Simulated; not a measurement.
# Ag4Ga4O8, PBE: a self-consistent calculation at fixed positions

Program: an electronic-structure code (development build), plane waves with its own PAW datasets. The cell matches entry 1562113 of the Crystallography Open Database, at 0.994 times its volume per atom.

## Input

Lengths are in Å, energies in eV and positions fractional. Keys for the starting density, mixing and convergence are left out.

```yaml
crystal:
  lattice:
    - [5.55096, 0.0, 0.0]
    - [0.0, 7.133624, 0.0]
    - [0.0, 0.0, 5.458141]
  atoms:
    - { symbol: Ag, position: [0.4498, 0.1246, 0.4947] }
    - { symbol: Ag, position: [0.5502, 0.8754, 0.9947] }
    - { symbol: Ag, position: [0.0502, 0.6246, 0.9947] }
    - { symbol: Ag, position: [0.9498, 0.3754, 0.4947] }
    - { symbol: Ga, position: [0.0615, 0.1242, 0.996] }
    - { symbol: Ga, position: [0.9385, 0.8758, 0.496] }
    - { symbol: Ga, position: [0.4385, 0.6242, 0.496] }
    - { symbol: Ga, position: [0.5615, 0.3758, 0.996] }
    - { symbol: O, position: [0.3782, 0.1733, 0.9261] }
    - { symbol: O, position: [0.6218, 0.8267, 0.4261] }
    - { symbol: O, position: [0.1218, 0.6733, 0.4261] }
    - { symbol: O, position: [0.8782, 0.3267, 0.9261] }
    - { symbol: O, position: [0.0423, 0.0833, 0.3317] }
    - { symbol: O, position: [0.9577, 0.9167, 0.8317] }
    - { symbol: O, position: [0.4577, 0.5833, 0.8317] }
    - { symbol: O, position: [0.5423, 0.4167, 0.3317] }
kpoints:
  mp_grid: { grid: [3, 3, 4], shift: [0.0, 0.0, 0.5] }
magnetization:
  spin_polarized: false
scf:
  occupations: { method: fermi_dirac }
  lower_state_search: "off"
hamiltonian:
  pseudopotentials: { kind: paw }
  xc: pbe
basis:
  ecutwfc: 420
```

## Result

- Free energy: -50031.9377 eV per cell, -3126.9961 eV per atom (its zero depends on the PAW datasets)
- Energy extrapolated to zero smearing: -50031.9285 eV per cell
- Valence electrons: 176
- k-points at the start of the run: 8
- Spin: not polarised

Electrons near each atom are the smooth valence density's integral over a sphere (radii in Å: Ag 1.40, Ga 1.40, O 0.95). The spheres may overlap, only waves up to 11 Å⁻¹ are summed, and the values aren't ionic charges.

| Atom | Electrons |
|---|---|
| Ag 1 | 17.93 |
| Ag 2 | 17.93 |
| Ag 3 | 17.93 |
| Ag 4 | 17.93 |
| Ga 5 | 13.47 |
| Ga 6 | 13.47 |
| Ga 7 | 13.47 |
| Ga 8 | 13.47 |
| O 9 | 5.74 |
| O 10 | 5.74 |
| O 11 | 5.74 |
| O 12 | 5.74 |
| O 13 | 5.72 |
| O 14 | 5.72 |
| O 15 | 5.72 |
| O 16 | 5.72 |

Long-wave Fourier components of the smooth valence density, as its integral over the cell times exp(-iG·r), in electrons:

| h k l | d, Å | Re | Im |
|---|---|---|---|
| 1 1 0 | 4.381 | -3.34 | 0.00 |
| 1 -1 0 | 4.381 | -3.34 | 0.00 |
| 0 1 1 | 4.335 | -1.53 | 2.37 |
| 0 1 -1 | 4.335 | 1.53 | 2.37 |
| 0 2 0 | 3.567 | -0.69 | 0.00 |
| 1 1 1 | 3.417 | -1.25 | -1.53 |
| 1 1 -1 | 3.417 | 1.25 | -1.53 |
| 1 -1 1 | 3.417 | -1.25 | -1.53 |
| 1 -1 -1 | 3.417 | 1.25 | -1.53 |
| 1 2 0 | 3.001 | -43.6 | 0.00 |
| 1 -2 0 | 3.001 | 43.6 | 0.00 |
| 2 0 0 | 2.776 | 78.7 | 0.00 |
| 0 0 2 | 2.729 | 82.5 | 32.8 |
| 1 2 1 | 2.630 | -14.0 | -59.1 |

This state isn't known to be the ground state.
